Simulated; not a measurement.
# H2GeS4, r2SCAN: a self-consistent calculation at fixed positions

Program: an electronic-structure code (development build), plane waves with its own PAW datasets. The cell is a known structure type with other elements put in, at an estimated volume. It was generated, and needn't be a real material.

## Input

Lengths are in Å, energies in eV and positions fractional. Keys for the starting density, mixing and convergence are left out.

```yaml
crystal:
  lattice:
    - [0.0, 4.991128, 0.0]
    - [4.991128, 0.0, 0.0]
    - [2.495564, 2.495564, -4.947489]
  atoms:
    - { symbol: H, position: [0.25, 0.75, 0.5] }
    - { symbol: Ge, position: [0.75, 0.25, 0.5] }
    - { symbol: S, position: [0.8816, 0.3103, 0.7628] }
    - { symbol: S, position: [0.6897, 0.6444, 0.2372] }
    - { symbol: S, position: [0.3556, 0.9269, 0.7628] }
    - { symbol: S, position: [0.0731, 0.1184, 0.2372] }
    - { symbol: H, position: [0.5, 0.5, 0.0] }
kpoints:
  mp_grid: { grid: [4, 4, 4], shift: [0.0, 0.0, 0.5] }
magnetization:
  spin_polarized: false
scf:
  occupations: { method: gaussian, width: 0.0734 }
  lower_state_search: "off"
hamiltonian:
  pseudopotentials: { kind: paw }
  xc: r2scan
basis:
  ecutwfc: 500
```

## Result

- Free energy: -7952.8197 eV per cell, -1136.1171 eV per atom (its zero depends on the PAW datasets)
- Energy extrapolated to zero smearing: -7952.8082 eV per cell
- Valence electrons: 40
- k-points at the start of the run: 12
- Spin: not polarised

Electrons near each atom are the smooth valence density's integral over a sphere (radii in Å: H 0.66, Ge 1.40, S 1.32). The spheres may overlap, only waves up to 11 Å⁻¹ are summed, and the values aren't ionic charges.

| Atom | Electrons |
|---|---|
| H 1 | 0.38 |
| Ge 2 | 14.12 |
| S 3 | 5.25 |
| S 4 | 5.25 |
| S 5 | 5.25 |
| S 6 | 5.25 |
| H 7 | 0.39 |

Long-wave Fourier components of the smooth valence density, as its integral over the cell times exp(-iG·r), in electrons:

| h k l | d, Å | Re | Im |
|---|---|---|---|
| 0 0 1 | 4.947 | -10.4 | 0.00 |
| 0 1 0 | 4.456 | 1.90 | -12.2 |
| 0 1 1 | 4.456 | 1.90 | 12.2 |
| 1 0 0 | 4.456 | 1.90 | 12.2 |
| 1 0 1 | 4.456 | 1.90 | -12.2 |
| 1 1 1 | 3.529 | -10.1 | 0.00 |
| 1 -1 0 | 3.529 | -10.1 | 0.00 |
| 1 1 0 | 2.873 | 10.4 | -8.82 |
| 1 1 2 | 2.873 | 10.4 | 8.82 |
| 1 -1 1 | 2.873 | 10.4 | -8.82 |
| 1 -1 -1 | 2.873 | 10.4 | 8.82 |
| 0 1 2 | 2.752 | -1.68 | -7.65 |
| 0 1 -1 | 2.752 | -1.68 | 7.65 |
| 1 0 2 | 2.752 | -1.68 | 7.65 |

This state isn't known to be the ground state.
